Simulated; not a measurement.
# Al2K2O4, LDA: a self-consistent calculation at fixed positions

Program: an electronic-structure code (development build), plane waves with its own PAW datasets. The cell is disordered. It was generated, and needn't be a real material.

## Input

Lengths are in Å, energies in eV and positions fractional. Keys for the starting density, mixing and convergence are left out.

```yaml
crystal:
  lattice:
    - [4.007853, 0.645878, -0.230136]
    - [1.085112, 5.294957, -0.501165]
    - [0.426759, -0.316968, 5.877205]
  atoms:
    - { symbol: Al, position: [0.723547, 0.27338, 0.508978] }
    - { symbol: Al, position: [0.405916, 0.505042, 0.836059] }
    - { symbol: K, position: [0.364464, 0.98822, 0.704174] }
    - { symbol: K, position: [0.942728, 0.455722, 0.150108] }
    - { symbol: O, position: [0.017894, 0.945481, 0.1154] }
    - { symbol: O, position: [0.867919, 0.882169, 0.402788] }
    - { symbol: O, position: [0.919343, 0.564388, 0.635876] }
    - { symbol: O, position: [0.305611, 0.742572, 0.284084] }
kpoints:
  mp_grid: { grid: [5, 4, 3], shift: [0.0, 0.0, 0.0] }
magnetization:
  spin_polarized: false
scf:
  occupations: { method: fermi_dirac }
  lower_state_search: "off"
hamiltonian:
  pseudopotentials: { kind: paw }
  xc: lda
basis:
  ecutwfc: 420
```

## Result

- Free energy: -6228.2413 eV per cell, -778.5302 eV per atom (its zero depends on the PAW datasets)
- Energy extrapolated to zero smearing: -6228.1644 eV per cell
- Valence electrons: 48
- k-points at the start of the run: 31
- Spin: not polarised

Electrons near each atom are the smooth valence density's integral over a sphere (radii in Å: Al 1.40, K 1.40, O 0.95). The spheres may overlap, only waves up to 11 Å⁻¹ are summed, and the values aren't ionic charges.

| Atom | Electrons |
|---|---|
| Al 1 | 2.32 |
| Al 2 | 2.04 |
| K 3 | 8.02 |
| K 4 | 8.04 |
| O 5 | 5.38 |
| O 6 | 5.46 |
| O 7 | 5.49 |
| O 8 | 5.37 |

Long-wave Fourier components of the smooth valence density, as the integral over the cell of the density times exp(-iG·r), in electrons:

| h k l | d, Å | Re | Im |
|---|---|---|---|
| 0 0 1 | 5.842 | -3.91 | -5.22 |
| 0 1 0 | 5.019 | 2.19 | 10.1 |
| 0 1 -1 | 4.105 | -6.85 | -5.25 |
| 1 0 0 | 3.792 | 11.5 | -0.94 |
| 1 1 0 | 3.745 | -2.24 | -3.59 |
| 0 1 1 | 3.566 | 2.94 | -2.95 |
| 1 0 1 | 3.267 | 3.82 | -10.4 |
| 1 1 -1 | 3.226 | 0.07 | 6.68 |
| 1 0 -1 | 3.101 | 1.14 | 5.53 |
| 1 1 1 | 3.084 | 6.94 | -12.3 |
| 0 0 2 | 2.921 | -7.83 | -10.0 |
| 0 1 -2 | 2.696 | 2.38 | -6.93 |
| 1 -1 0 | 2.606 | -5.96 | -6.40 |
| 1 2 0 | 2.561 | 5.47 | 6.68 |

This state isn't known to be the ground state.
